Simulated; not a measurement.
# Br4Rb2I2PdCl, r2SCAN: a self-consistent calculation at fixed positions

Program: an electronic-structure code (development build), plane waves with its own PAW datasets. The cell is a crystal's, with a point defect. It was generated, and needn't be a real material.

## Input

Lengths are in Å, energies in eV and positions fractional. Keys for the starting density, mixing and convergence are left out.

```yaml
crystal:
  lattice:
    - [-4.422062, 4.423029, 4.743029]
    - [4.421892, -4.424117, 4.743884]
    - [4.418741, 4.420796, -4.744042]
  atoms:
    - { symbol: Br, position: [0.204378, 0.201813, 0.410988] }
    - { symbol: Br, position: [0.20755, 0.795953, 0.006138] }
    - { symbol: Br, position: [0.789266, 0.791335, 0.588374] }
    - { symbol: Br, position: [0.799326, 0.206876, 4.1e-05] }
    - { symbol: Rb, position: [0.246846, 0.750692, 0.497676] }
    - { symbol: Rb, position: [0.748806, 0.241949, 0.499787] }
    - { symbol: I, position: [0.351274, 0.348238, 0.004616] }
    - { symbol: I, position: [0.650129, 0.660102, 0.001379] }
    - { symbol: Pd, position: [0.997625, 0.002372, 0.997818] }
    - { symbol: Cl, position: [0.757603, 0.557795, 0.340426] }
kpoints:
  mp_grid: { grid: [3, 3, 3], shift: [0.0, 0.0, 0.0] }
magnetization:
  spin_polarized: false
scf:
  occupations: { method: fermi_dirac }
  lower_state_search: "off"
hamiltonian:
  pseudopotentials: { kind: paw }
  xc: r2scan
basis:
  ecutwfc: 500
```

## Result

- Free energy: -40858.7501 eV per cell, -4085.8750 eV per atom (its zero depends on the PAW datasets)
- Energy extrapolated to zero smearing: -40858.6664 eV per cell
- Valence electrons: 105
- k-points at the start of the run: 14
- Spin: not polarised

Electrons near each atom are the smooth valence density's integral over a sphere (radii in Å: Br 1.40, Rb 1.40, I 1.40, Pd 1.40, Cl 1.28). The spheres may overlap, only waves up to 11 Å⁻¹ are summed, and the values aren't ionic charges.

| Atom | Electrons |
|---|---|
| Br 1 | 6.05 |
| Br 2 | 6.05 |
| Br 3 | 6.40 |
| Br 4 | 6.07 |
| Rb 5 | 7.43 |
| Rb 6 | 7.43 |
| I 7 | 15.03 |
| I 8 | 15.02 |
| Pd 9 | 17.11 |
| Cl 10 | 6.48 |

Long-wave Fourier components of the smooth valence density, as its integral over the cell times exp(-iG·r), in electrons:

| h k l | d, Å | Re | Im |
|---|---|---|---|
| 0 1 -1 | 6.470 | 6.69 | -5.81 |
| 1 0 0 | 6.468 | 5.32 | 6.01 |
| 1 0 -1 | 6.468 | 0.45 | -2.94 |
| 0 1 0 | 6.468 | 0.79 | 2.18 |
| 1 -1 0 | 6.255 | 34.9 | -4.24 |
| 0 0 1 | 6.250 | 30.2 | -5.75 |
| 1 1 -1 | 4.744 | 17.7 | 0.61 |
| 1 -1 1 | 4.422 | 31.4 | 2.16 |
| 1 -1 -1 | 4.420 | 39.8 | 5.01 |
| 0 2 -1 | 3.780 | 16.3 | 4.83 |
| 2 0 -1 | 3.779 | 19.7 | -3.17 |
| 1 1 -2 | 3.779 | 13.7 | 2.97 |
| 1 1 0 | 3.778 | 15.2 | -4.03 |
| 1 -2 1 | 3.651 | 2.33 | 0.81 |

This state isn't known to be the ground state.
